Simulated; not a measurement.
# NaSe2Bi, r2SCAN: a self-consistent calculation at fixed positions

Program: an electronic-structure code (development build), plane waves with its own PAW datasets. The cell is a known structure type with other elements put in, then strained and with its atoms displaced. It was generated, and needn't be a real material.

## Input

Lengths are in Å, energies in eV and positions fractional. Keys for the starting density, mixing and convergence are left out.

```yaml
crystal:
  lattice:
    - [4.033514, -0.008169, 0.030137]
    - [-2.023832, 3.574446, -0.063082]
    - [-1.966282, 1.097011, 6.919022]
  atoms:
    - { symbol: Na, position: [0.536462, 0.506557, 0.506905] }
    - { symbol: Se, position: [0.253551, 0.742805, 0.778514] }
    - { symbol: Se, position: [0.74064, 0.257211, 0.220631] }
    - { symbol: Bi, position: [0.001444, 0.032458, 0.992705] }
kpoints:
  mp_grid: { grid: [5, 5, 3], shift: [0.0, 0.5, 0.0] }
magnetization:
  spin_polarized: false
scf:
  occupations: { method: fermi_dirac, width: 0.0309 }
  lower_state_search: "off"
hamiltonian:
  pseudopotentials: { kind: paw }
  xc: r2scan
basis:
  ecutwfc: 500
```

## Result

- Free energy: -24858.8782 eV per cell, -6214.7196 eV per atom (its zero depends on the PAW datasets)
- Energy extrapolated to zero smearing: -24858.8782 eV per cell
- Valence electrons: 56
- k-points at the start of the run: 38
- Spin: not polarised

Electrons near each atom are the smooth valence density's integral over a sphere (radii in Å: Na 1.40, Se 1.40, Bi 1.40). The spheres may overlap, only waves up to 11 Å⁻¹ are summed, and the values aren't ionic charges.

| Atom | Electrons |
|---|---|
| Na 1 | 8.24 |
| Se 2 | 15.15 |
| Se 3 | 15.11 |
| Bi 4 | 12.74 |

Long-wave Fourier components of the smooth valence density, as the integral over the cell of the density times exp(-iG·r), in electrons:

| h k l | d, Å | Re | Im |
|---|---|---|---|
| 0 0 1 | 6.948 | 10.0 | 0.94 |
| 0 1 0 | 3.534 | 0.81 | -1.51 |
| 0 0 2 | 3.474 | -6.36 | 0.09 |
| 1 0 0 | 3.457 | 1.20 | 1.50 |
| 1 -1 -1 | 3.453 | -0.33 | 2.28 |
| 1 -1 0 | 3.360 | -7.97 | -0.04 |
| 0 1 1 | 3.349 | -7.67 | -2.03 |
| 1 0 -1 | 3.323 | -7.63 | -2.12 |
| 0 1 -1 | 2.983 | 35.5 | -1.96 |
| 1 0 1 | 2.908 | 34.8 | -1.04 |
| 1 -1 -2 | 2.880 | 34.4 | 0.36 |
| 1 -1 1 | 2.724 | -4.75 | 3.03 |
| 1 0 -2 | 2.684 | -5.78 | 0.12 |
| 0 1 2 | 2.675 | -5.71 | 0.00 |

This state isn't known to be the ground state.
